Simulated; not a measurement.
# Pd4Pb2La4, r2SCAN: a self-consistent calculation at fixed positions

Program: an electronic-structure code (development build), plane waves with its own PAW datasets. The cell is a slab in vacuum. It was generated, and needn't be a real material.

## Input

Lengths are in Å, energies in eV and positions fractional. Keys for the starting density, mixing and convergence are left out.

```yaml
crystal:
  lattice:
    - [9.035793, 0.0, 0.0]
    - [0.004476, -8.115552, 0.0]
    - [0.0, 0.0, 14.30614]
  atoms:
    - { symbol: Pd, position: [0.793696, 0.881158, 0.203689] }
    - { symbol: Pd, position: [0.983325, 0.379163, 0.148785] }
    - { symbol: Pd, position: [0.394069, 0.119484, 0.015504] }
    - { symbol: Pd, position: [0.180948, 0.62857, 0.081317] }
    - { symbol: Pb, position: [0.082078, 0.99776, 0.108015] }
    - { symbol: Pb, position: [0.681851, 0.502041, 0.237404] }
    - { symbol: La, position: [0.840332, 0.680812, 0.022877] }
    - { symbol: La, position: [0.729749, 0.178517, 0.065668] }
    - { symbol: La, position: [0.33683, 0.328842, 0.189515] }
    - { symbol: La, position: [0.440643, 0.826017, 0.157697] }
kpoints:
  mp_grid: { grid: [2, 3, 1], shift: [0.0, 0.5, 0.0] }
magnetization:
  spin_polarized: false
scf:
  occupations: { method: fermi_dirac }
  lower_state_search: "off"
hamiltonian:
  pseudopotentials: { kind: paw }
  xc: r2scan
basis:
  ecutwfc: 500
```

## Result

- Free energy: -76840.3090 eV per cell, -7684.0309 eV per atom (its zero depends on the PAW datasets)
- Energy extrapolated to zero smearing: -76840.1304 eV per cell
- Valence electrons: 144
- k-points at the start of the run: 4
- Spin: not polarised

Electrons near each atom are the smooth valence density's integral over a sphere (radii in Å: Pd 1.40, Pb 1.40, La 1.40). The spheres may overlap, only waves up to 11 Å⁻¹ are summed, and the values aren't ionic charges.

| Atom | Electrons |
|---|---|
| Pd 1 | 17.10 |
| Pd 2 | 17.10 |
| Pd 3 | 17.13 |
| Pd 4 | 17.14 |
| Pb 5 | 11.96 |
| Pb 6 | 11.98 |
| La 7 | 8.09 |
| La 8 | 8.09 |
| La 9 | 8.09 |
| La 10 | 8.08 |

Long-wave Fourier components of the smooth valence density, as its integral over the cell times exp(-iG·r), in electrons:

| h k l | d, Å | Re | Im |
|---|---|---|---|
| 0 0 1 | 14.306 | 89.5 | -87.7 |
| 1 0 0 | 9.036 | 11.4 | 3.36 |
| 0 1 0 | 8.116 | 0.82 | 0.95 |
| 1 0 1 | 7.640 | 20.8 | -21.8 |
| 1 0 -1 | 7.640 | -1.54 | -0.51 |
| 0 0 2 | 7.153 | 1.29 | -80.2 |
| 0 1 1 | 7.059 | 11.7 | 4.35 |
| 0 1 -1 | 7.059 | 3.55 | -8.92 |
| 1 1 0 | 6.039 | -18.8 | 6.46 |
| 1 -1 0 | 6.036 | -2.94 | -8.36 |
| 1 0 2 | 5.608 | -8.65 | -45.3 |
| 1 0 -2 | 5.608 | 6.43 | -3.98 |
| 1 1 1 | 5.564 | -15.4 | 14.9 |
| 1 1 -1 | 5.564 | -13.0 | 3.54 |

This state isn't known to be the ground state.
